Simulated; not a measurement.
# CsTa3O10Ca2, r2SCAN: a self-consistent calculation at fixed positions

Program: an electronic-structure code (development build), plane waves with its own PAW datasets. The cell is strained, with displaced atoms. It was generated, and needn't be a real material.

## Input

Lengths are in Å, energies in eV and positions fractional. Keys for the starting density, mixing and convergence are left out.

```yaml
crystal:
  lattice:
    - [4.04267077, -0.04246498, 0.01434946]
    - [-0.04246498, 3.90100966, -0.11529728]
    - [0.05661911, -0.45493201, 15.22847113]
  atoms:
    - { symbol: Cs, position: [0.478985, 0.50522484, 0.49694542] }
    - { symbol: Ta, position: [0.97283627, 0.99442894, 0.99624787] }
    - { symbol: Ta, position: [0.98358594, 0.98378785, 0.27934822] }
    - { symbol: Ta, position: [0.01019145, 7.969e-05, 0.72121863] }
    - { symbol: O, position: [0.01611951, 0.50725576, 0.25573929] }
    - { symbol: O, position: [0.5056596, 0.9994984, 0.25572335] }
    - { symbol: O, position: [0.99724066, 0.49180042, 0.74561684] }
    - { symbol: O, position: [0.48828377, 0.00036248, 0.74841083] }
    - { symbol: O, position: [0.98773489, 0.01255091, 0.12171627] }
    - { symbol: O, position: [0.99653818, 0.99555757, 0.87459713] }
    - { symbol: O, position: [0.99916898, 0.99592965, 0.39307221] }
    - { symbol: O, position: [0.99871172, 0.99637119, 0.60668985] }
    - { symbol: Ca, position: [0.48425997, 0.49886227, 0.14666122] }
    - { symbol: Ca, position: [0.51816897, 0.49960658, 0.8546859] }
    - { symbol: O, position: [0.99359002, 0.49847724, 0.00174816] }
    - { symbol: O, position: [0.49326908, 0.99212643, 0.00244773] }
kpoints:
  mp_grid: { grid: [5, 5, 2], shift: [0.0, 0.5, 0.5] }
magnetization:
  spin_polarized: false
scf:
  occupations: { method: fermi_dirac }
  lower_state_search: "off"
hamiltonian:
  pseudopotentials: { kind: paw }
  xc: r2scan
basis:
  ecutwfc: 500
```

## Result

- Free energy: -44871.5269 eV per cell, -2804.4704 eV per atom (its zero depends on the PAW datasets)
- Energy extrapolated to zero smearing: -44871.5269 eV per cell
- Valence electrons: 128
- k-points at the start of the run: 25
- Spin: not polarised

Electrons near each atom are the smooth valence density's integral over a sphere (radii in Å: Cs 1.40, Ta 1.40, O 0.95, Ca 1.40). The spheres may overlap, only waves up to 11 Å⁻¹ are summed, and the values aren't ionic charges.

| Atom | Electrons |
|---|---|
| Cs 1 | 6.68 |
| Ta 2 | 12.27 |
| Ta 3 | 12.17 |
| Ta 4 | 12.07 |
| O 5 | 5.85 |
| O 6 | 5.79 |
| O 7 | 5.84 |
| O 8 | 5.78 |
| O 9 | 5.78 |
| O 10 | 5.83 |
| O 11 | 5.82 |
| O 12 | 5.79 |
| Ca 13 | 8.31 |
| Ca 14 | 8.32 |
| O 15 | 5.86 |
| O 16 | 5.80 |

Long-wave Fourier components of the smooth valence density, as its integral over the cell times exp(-iG·r), in electrons:

| h k l | d, Å | Re | Im |
|---|---|---|---|
| 0 0 1 | 15.208 | 21.6 | 0.01 |
| 0 0 2 | 7.604 | -15.8 | 1.00 |
| 0 0 3 | 5.069 | 9.62 | -0.29 |
| 1 0 0 | 4.042 | 27.8 | 1.20 |
| 1 0 1 | 3.912 | 1.00 | 2.82 |
| 1 0 -1 | 3.900 | 0.36 | 1.85 |
| 0 1 0 | 3.895 | 27.4 | 1.37 |
| 0 1 -1 | 3.828 | -0.09 | -0.63 |
| 0 0 4 | 3.802 | 23.9 | -0.56 |
| 0 1 1 | 3.721 | 1.71 | 0.17 |
| 1 0 2 | 3.578 | -6.31 | 1.23 |
| 1 0 -2 | 3.560 | -3.30 | 1.03 |
| 0 1 -2 | 3.553 | -3.84 | -0.40 |
| 0 1 2 | 3.386 | -5.27 | 0.31 |

This state isn't known to be the ground state.
